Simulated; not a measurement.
# EuI, PBE: a self-consistent calculation at fixed positions

Program: an electronic-structure code (development build), plane waves with its own PAW datasets. The system is an isolated atom, molecule or cluster in a periodic box.

## Input

Lengths are in Å, energies in eV and positions fractional. Keys for the starting density, mixing and convergence are left out.

```yaml
crystal:
  lattice:
    - [9.432498, 0.0, 0.0]
    - [0.0, 9.69008, 0.0]
    - [0.0, 0.0, 7.946614]
  atoms:
    - { symbol: Eu, position: [0.678648, 0.833935, 0.937553] }
    - { symbol: I, position: [0.491741, 0.601766, 0.105987] }
kpoints:
  mp_grid: { grid: [1, 1, 1], shift: [0.0, 0.0, 0.0] }
magnetization:
  spin_polarized: false
scf:
  occupations: { method: fermi_dirac }
  lower_state_search: "off"
hamiltonian:
  pseudopotentials: { kind: paw }
  xc: pbe
basis:
  ecutwfc: 420
```

## Result

- Free energy: -16272.1210 eV per cell, -8136.0605 eV per atom (its zero depends on the PAW datasets)
- Energy extrapolated to zero smearing: -16271.5741 eV per cell
- Valence electrons: 34
- k-points at the start of the run: 1
- Spin: not polarised

Electrons near each atom are the smooth valence density's integral over a sphere (radii in Å: Eu 1.40, I 1.40). The spheres may overlap, only waves up to 11 Å⁻¹ are summed, and the values aren't ionic charges.

| Atom | Electrons |
|---|---|
| Eu 1 | 14.67 |
| I 2 | 15.08 |

Long-wave Fourier components of the smooth valence density, as its integral over the cell times exp(-iG·r), in electrons:

| h k l | d, Å | Re | Im |
|---|---|---|---|
| 0 1 0 | 9.690 | -5.33 | 23.1 |
| 1 0 0 | 9.432 | -23.0 | 13.1 |
| 0 0 1 | 7.947 | 26.3 | -4.10 |
| 1 1 0 | 6.759 | -1.63 | -7.45 |
| 1 -1 0 | 6.759 | 19.9 | 21.8 |
| 0 1 1 | 6.145 | -2.01 | 28.4 |
| 0 1 -1 | 6.145 | -3.82 | 8.23 |
| 1 0 1 | 6.077 | -22.6 | 18.0 |
| 1 0 -1 | 6.077 | -12.1 | 4.23 |
| 1 1 1 | 5.149 | -8.31 | -17.5 |
| 1 1 -1 | 5.149 | 2.29 | 6.96 |
| 1 -1 1 | 5.149 | 16.8 | 13.4 |
| 1 -1 -1 | 5.149 | 14.1 | 21.1 |
| 0 2 0 | 4.845 | -2.57 | -1.86 |

This state isn't known to be the ground state.
